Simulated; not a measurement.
# CoS3Mo2, a composed functional: a self-consistent calculation at fixed positions

Program: an electronic-structure code (development build), plane waves with its own PAW datasets. The cell is a crystal's, with a point defect. It was generated, and needn't be a real material.

## Input

Lengths are in Å, energies in eV and positions fractional. Keys for the starting density, mixing and convergence are left out.

```yaml
crystal:
  lattice:
    - [-0.00794, 3.369209, -0.039794]
    - [3.738659, -1.756242, 5.179112]
    - [2.945899, 0.055779, -5.205171]
  atoms:
    - { symbol: Co, position: [0.051875, 0.046653, 0.037818] }
    - { symbol: S, position: [0.334323, 0.719325, 0.990403] }
    - { symbol: S, position: [0.641157, 0.308764, 0.026194] }
    - { symbol: S, position: [0.905821, 0.795484, 0.536255] }
    - { symbol: Mo, position: [0.32325, 0.497636, 0.28018] }
    - { symbol: Mo, position: [0.746967, 0.443903, 0.716077] }
kpoints:
  mp_grid: { grid: [6, 3, 4], shift: [0.0, 0.5, 0.5] }
magnetization:
  spin_polarized: false
scf:
  occupations: { method: gaussian, width: 0.043 }
  lower_state_search: "off"
hamiltonian:
  pseudopotentials: { kind: paw }
  xc: { exchange: rpw86, correlation: none }
basis:
  ecutwfc: 420
```

## Result

- Free energy: -17687.8547 eV per cell, -2947.9758 eV per atom (its zero depends on the PAW datasets)
- Energy extrapolated to zero smearing: -17687.8514 eV per cell
- Valence electrons: 63
- k-points at the start of the run: 36
- Spin: not polarised

Electrons near each atom are the smooth valence density's integral over a sphere (radii in Å: Co 1.39, S 1.32, Mo 1.40). The spheres may overlap, only waves up to 11 Å⁻¹ are summed, and the values aren't ionic charges.

| Atom | Electrons |
|---|---|
| Co 1 | 16.41 |
| S 2 | 5.45 |
| S 3 | 6.08 |
| S 4 | 5.32 |
| Mo 5 | 12.96 |
| Mo 6 | 12.46 |

Long-wave Fourier components of the smooth valence density, as its integral over the cell times exp(-iG·r), in electrons:

| h k l | d, Å | Re | Im |
|---|---|---|---|
| 0 1 0 | 5.791 | -9.02 | -3.80 |
| 0 0 1 | 5.438 | 14.9 | -3.12 |
| 0 1 -1 | 5.184 | 14.1 | -5.20 |
| 0 1 1 | 3.332 | 13.4 | -7.97 |
| 1 -1 0 | 3.248 | 12.9 | -3.36 |
| 1 0 0 | 3.221 | 7.62 | -2.07 |
| 0 2 -1 | 3.158 | 11.7 | -4.19 |
| 0 1 -2 | 2.985 | 26.2 | 7.23 |
| 1 -1 1 | 2.958 | 20.2 | -7.49 |
| 1 0 -1 | 2.910 | 21.8 | -6.77 |
| 0 2 0 | 2.895 | 17.2 | 0.23 |
| 0 0 2 | 2.719 | 4.03 | -7.05 |
| 1 0 1 | 2.651 | -5.85 | -4.45 |
| 1 -1 -1 | 2.645 | -4.61 | 8.13 |

This state isn't known to be the ground state.
